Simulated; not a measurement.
# SmTi5, HSE06: a self-consistent calculation at fixed positions

Program: an electronic-structure code (development build), plane waves with its own PAW datasets. The cell is a known structure type with other elements put in, at an estimated volume. It was generated, and needn't be a real material.

## Input

Lengths are in Å, energies in eV and positions fractional. Keys for the starting density, mixing and convergence are left out.

```yaml
crystal:
  lattice:
    - [2.58255, 4.473104, 0.0]
    - [-2.58255, 4.473104, 0.0]
    - [0.0, 0.0, 4.172594]
  atoms:
    - { symbol: Sm, position: [0.0, 0.0, 0.0], spin: 5.0 }
    - { symbol: Ti, position: [0.3333, 0.3334, 0.0], spin: 1.0 }
    - { symbol: Ti, position: [0.6666, 0.6667, 0.0], spin: 1.0 }
    - { symbol: Ti, position: [0.5, 0.5, 0.5], spin: 1.0 }
    - { symbol: Ti, position: [0.5, 0.0, 0.5], spin: 1.0 }
    - { symbol: Ti, position: [0.0, 0.5, 0.5], spin: 1.0 }
kpoints:
  mp_grid: { grid: [2, 2, 3], shift: [0, 0, 0] }
magnetization:
  spin_polarized: true
scf:
  occupations: { method: fermi_dirac }
hamiltonian:
  pseudopotentials: { kind: paw }
  xc: hse06
basis:
  ecutwfc: 420
```

## Result

The hybrid ran on the mesh above. Its free energy and density were then corrected to a 4×4×4 mesh, by adding the change that a PBE run showed between the two meshes.

- Free energy: -20736.3452 eV per cell, -3456.0575 eV per atom (its zero depends on the PAW datasets)
- Valence electrons: 76
- k-points at the start of the run: 6
- Spin: collinear
- Total spin moment of the cell: about 2.3 μB

Electrons near each atom are the smooth valence density's integral over a sphere (radii in Å: Sm 1.40, Ti 1.40). The spheres may overlap, only waves up to 11 Å⁻¹ are summed, and the values aren't ionic charges. The spin moments are the program's own, from other spheres that don't overlap.

| Atom | Electrons | Spin moment, μB |
|---|---|---|
| Sm 1 | 13.91 | 5.21 |
| Ti 2 | 11.45 | -0.11 |
| Ti 3 | 11.45 | -0.11 |
| Ti 4 | 11.47 | -0.76 |
| Ti 5 | 11.47 | -0.76 |
| Ti 6 | 11.47 | -0.76 |

Long-wave Fourier components of the smooth valence density, as its integral over the cell times exp(-iG·r), in electrons:

| h k l | d, Å | Re | Im |
|---|---|---|---|
| 0 1 0 | 4.473 | -7.10 | 0.00 |
| 1 0 0 | 4.473 | -7.10 | 0.00 |
| 1 1 0 | 4.473 | -7.10 | 0.00 |
| 0 0 1 | 4.173 | 2.21 | 0.00 |
| 0 1 1 | 3.051 | 8.86 | 0.00 |
| 0 1 -1 | 3.051 | 8.86 | 0.00 |
| 1 0 1 | 3.051 | 8.86 | 0.00 |
| 1 0 -1 | 3.051 | 8.86 | 0.00 |
| 1 1 1 | 3.051 | 8.87 | 0.00 |
| 1 1 -1 | 3.051 | 8.87 | 0.00 |
| 1 -1 0 | 2.583 | 13.8 | 0.01 |
| 1 2 0 | 2.583 | 13.8 | 0.00 |
| 2 1 0 | 2.583 | 13.8 | 0.00 |
| 0 2 0 | 2.237 | 16.9 | 0.00 |

This state isn't known to be the ground state. A hybrid can settle in a wrong state on a partly filled d or f shell, so these values are doubtful.
